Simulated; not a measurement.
# NZnLi, PBEsol: a self-consistent calculation at fixed positions

Program: an electronic-structure code (development build), plane waves with its own PAW datasets. The cell is strained, with displaced atoms. It was generated, and needn't be a real material.

## Input

Lengths are in Å, energies in eV and positions fractional. Keys for the starting density, mixing and convergence are left out.

```yaml
crystal:
  lattice:
    - [0.001988, 2.359031, 2.354401]
    - [2.353637, -0.000586, 2.356975]
    - [2.350839, 2.358806, 0.002212]
  atoms:
    - { symbol: "N", position: [0.993913, 0.006177, 0.992029] }
    - { symbol: Zn, position: [0.758044, 0.73312, 0.755523] }
    - { symbol: Li, position: [0.252989, 0.246161, 0.24807] }
kpoints:
  mp_grid: { grid: [7, 7, 7], shift: [0.0, 0.5, 0.5] }
magnetization:
  spin_polarized: false
scf:
  occupations: { method: gaussian, width: 0.0884 }
  lower_state_search: "off"
hamiltonian:
  pseudopotentials: { kind: paw }
  xc: pbesol
basis:
  ecutwfc: 420
```

## Result

- Free energy: -3863.2796 eV per cell, -1287.7599 eV per atom (its zero depends on the PAW datasets)
- Energy extrapolated to zero smearing: -3863.2796 eV per cell
- Valence electrons: 20
- k-points at the start of the run: 172
- Spin: not polarised

Electrons near each atom are the smooth valence density's integral over a sphere (radii in Å: N 1.02, Zn 1.40, Li 1.40). The spheres may overlap, only waves up to 11 Å⁻¹ are summed, and the values aren't ionic charges.

| Atom | Electrons |
|---|---|
| N 1 | 4.94 |
| Zn 2 | 12.05 |
| Li 3 | 4.10 |

Long-wave Fourier components of the smooth valence density, as the integral over the cell of the density times exp(-iG·r), in electrons:

| h k l | d, Å | Re | Im |
|---|---|---|---|
| 0 1 0 | 2.722 | 2.39 | 6.00 |
| 1 1 1 | 2.721 | 3.32 | -6.01 |
| 1 0 0 | 2.718 | 3.55 | 6.27 |
| 0 0 1 | 2.717 | 3.48 | 6.32 |
| 1 0 1 | 2.359 | -6.24 | 0.87 |
| 1 1 0 | 2.355 | -6.24 | -0.41 |
| 0 1 1 | 2.351 | -6.22 | -0.55 |
| 0 1 -1 | 1.667 | 8.02 | 0.66 |
| 2 1 1 | 1.666 | 8.07 | -0.05 |
| 1 -1 0 | 1.666 | 8.00 | -0.80 |
| 1 2 1 | 1.665 | 8.03 | 0.76 |
| 1 1 2 | 1.665 | 8.06 | 0.10 |
| 1 0 -1 | 1.662 | 8.04 | -0.14 |
| 1 -1 1 | 1.422 | 1.64 | 3.42 |

This state isn't known to be the ground state.
